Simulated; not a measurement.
# LuN, r2SCAN: a self-consistent calculation at fixed positions

Program: an electronic-structure code (development build), plane waves with its own PAW datasets. The cell is a known structure type with other elements put in, then strained and with its atoms displaced. It was generated, and needn't be a real material.

## Input

Lengths are in Å, energies in eV and positions fractional. Keys for the starting density, mixing and convergence are left out.

```yaml
crystal:
  lattice:
    - [-0.039519, 2.412266, 2.369107]
    - [2.3751, -0.000243, 2.329831]
    - [2.390287, 2.388176, -0.015429]
  atoms:
    - { symbol: Lu, position: [0.991502, 0.98967, 0.007836] }
    - { symbol: "N", position: [0.499848, 0.473143, 0.526155] }
kpoints:
  mp_grid: { grid: [6, 7, 6], shift: [0.5, 0.5, 0.0] }
magnetization:
  spin_polarized: false
scf:
  occupations: { method: methfessel_paxton, width: 0.0143 }
  lower_state_search: "off"
hamiltonian:
  pseudopotentials: { kind: paw }
  xc: r2scan
basis:
  ecutwfc: 500
```

## Result

- Free energy: -15132.6451 eV per cell, -7566.3226 eV per atom (its zero depends on the PAW datasets)
- Energy extrapolated to zero smearing: -15132.6451 eV per cell
- Valence electrons: 30
- k-points at the start of the run: 126
- Spin: not polarised

Electrons near each atom are the smooth valence density's integral over a sphere (radii in Å: Lu 1.40, N 1.02). The spheres may overlap, only waves up to 11 Å⁻¹ are summed, and the values aren't ionic charges.

| Atom | Electrons |
|---|---|
| Lu 1 | 23.09 |
| N 2 | 4.92 |

Long-wave Fourier components of the smooth valence density, as the integral over the cell of the density times exp(-iG·r), in electrons:

| h k l | d, Å | Re | Im |
|---|---|---|---|
| 1 0 0 | 2.795 | 13.1 | 0.88 |
| 0 0 1 | 2.758 | 13.1 | -0.27 |
| 1 1 1 | 2.734 | 13.0 | 1.11 |
| 0 1 0 | 2.734 | 13.0 | 0.51 |
| 0 1 1 | 2.402 | 17.7 | 0.24 |
| 1 0 1 | 2.400 | 17.6 | -0.41 |
| 1 1 0 | 2.357 | 17.2 | 2.19 |
| 1 -1 0 | 1.706 | 11.8 | -0.36 |
| 1 0 -1 | 1.702 | 11.7 | 1.30 |
| 2 1 1 | 1.690 | 11.6 | 1.26 |
| 1 1 2 | 1.689 | 11.6 | -0.02 |
| 0 1 -1 | 1.673 | 11.3 | 1.60 |
| 1 2 1 | 1.663 | 11.2 | 1.57 |
| 1 -1 -1 | 1.460 | 7.31 | 0.31 |

This state isn't known to be the ground state.
